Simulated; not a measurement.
# Ag2Zn4Ga2S8, a composed functional: a self-consistent calculation at fixed positions

Program: an electronic-structure code (development build), plane waves with its own PAW datasets. The cell is a known structure type with other elements put in, at an estimated volume. It was generated, and needn't be a real material.

## Input

Lengths are in Å, energies in eV and positions fractional. Keys for the starting density, mixing and convergence are left out.

```yaml
crystal:
  lattice:
    - [7.81544, 0.0, 0.0]
    - [0.0, 6.66312, 0.0]
    - [0.0, 0.0, 6.338577]
  atoms:
    - { symbol: Ag, position: [0.0, 0.33896, 0.50805] }
    - { symbol: Ag, position: [0.5, 0.66104, 0.00805] }
    - { symbol: Zn, position: [0.25226, 0.82638, 0.51089] }
    - { symbol: Zn, position: [0.24774, 0.17362, 0.01089] }
    - { symbol: Zn, position: [0.74774, 0.82638, 0.51089] }
    - { symbol: Zn, position: [0.75226, 0.17362, 0.01089] }
    - { symbol: Ga, position: [0.5, 0.32571, 0.50781] }
    - { symbol: Ga, position: [0.0, 0.67429, 0.00781] }
    - { symbol: S, position: [0.26431, 0.1725, 0.3949] }
    - { symbol: S, position: [0.23569, 0.8275, 0.8949] }
    - { symbol: S, position: [0.73569, 0.1725, 0.3949] }
    - { symbol: S, position: [0.76431, 0.8275, 0.8949] }
    - { symbol: S, position: [0.0, 0.6778, 0.3619] }
    - { symbol: S, position: [0.5, 0.3222, 0.8619] }
    - { symbol: S, position: [0.5, 0.6394, 0.3949] }
    - { symbol: S, position: [0.0, 0.3606, 0.8949] }
kpoints:
  mp_grid: { grid: [3, 3, 3], shift: [0.0, 0.5, 0.0] }
magnetization:
  spin_polarized: false
scf:
  occupations: { method: gaussian, width: 0.0545 }
  lower_state_search: "off"
hamiltonian:
  pseudopotentials: { kind: paw }
  xc:
    exchange: { pbe: { weight: 1.0, kappa: 0.848, mu: 0.1011 } }
    correlation: pbesol
basis:
  ecutwfc: 420
```

## Result

- Free energy: -42602.6548 eV per cell, -2662.6659 eV per atom (its zero depends on the PAW datasets)
- Energy extrapolated to zero smearing: -42602.6548 eV per cell
- Valence electrons: 160
- k-points at the start of the run: 8
- Spin: not polarised

Electrons near each atom are the smooth valence density's integral over a sphere (radii in Å: Ag 1.40, Zn 1.40, Ga 1.40, S 1.32). The spheres may overlap, only waves up to 11 Å⁻¹ are summed, and the values aren't ionic charges.

| Atom | Electrons |
|---|---|
| Ag 1 | 18.20 |
| Ag 2 | 18.20 |
| Zn 3 | 11.22 |
| Zn 4 | 11.22 |
| Zn 5 | 11.22 |
| Zn 6 | 11.22 |
| Ga 7 | 12.55 |
| Ga 8 | 12.55 |
| S 9 | 5.43 |
| S 10 | 5.43 |
| S 11 | 5.43 |
| S 12 | 5.43 |
| S 13 | 5.44 |
| S 14 | 5.44 |
| S 15 | 5.43 |
| S 16 | 5.43 |

Long-wave Fourier components of the smooth valence density, as its integral over the cell times exp(-iG·r), in electrons:

| h k l | d, Å | Re | Im |
|---|---|---|---|
| 0 1 0 | 6.663 | -10.4 | 0.00 |
| 1 1 0 | 5.071 | 0.00 | -5.75 |
| 1 -1 0 | 5.071 | 0.00 | 5.75 |
| 1 0 1 | 4.923 | -7.11 | 0.16 |
| 1 0 -1 | 4.923 | -7.11 | -0.16 |
| 0 1 1 | 4.593 | 0.48 | 12.1 |
| 0 1 -1 | 4.593 | -0.48 | 12.1 |
| 1 1 1 | 3.959 | 5.42 | -0.34 |
| 1 1 -1 | 3.959 | 5.42 | 0.34 |
| 1 -1 1 | 3.959 | 5.42 | -0.34 |
| 1 -1 -1 | 3.959 | 5.42 | 0.34 |
| 2 0 0 | 3.908 | 12.2 | 0.00 |
| 2 1 0 | 3.371 | -52.1 | 0.00 |
| 2 -1 0 | 3.371 | -52.1 | 0.00 |

This state isn't known to be the ground state.
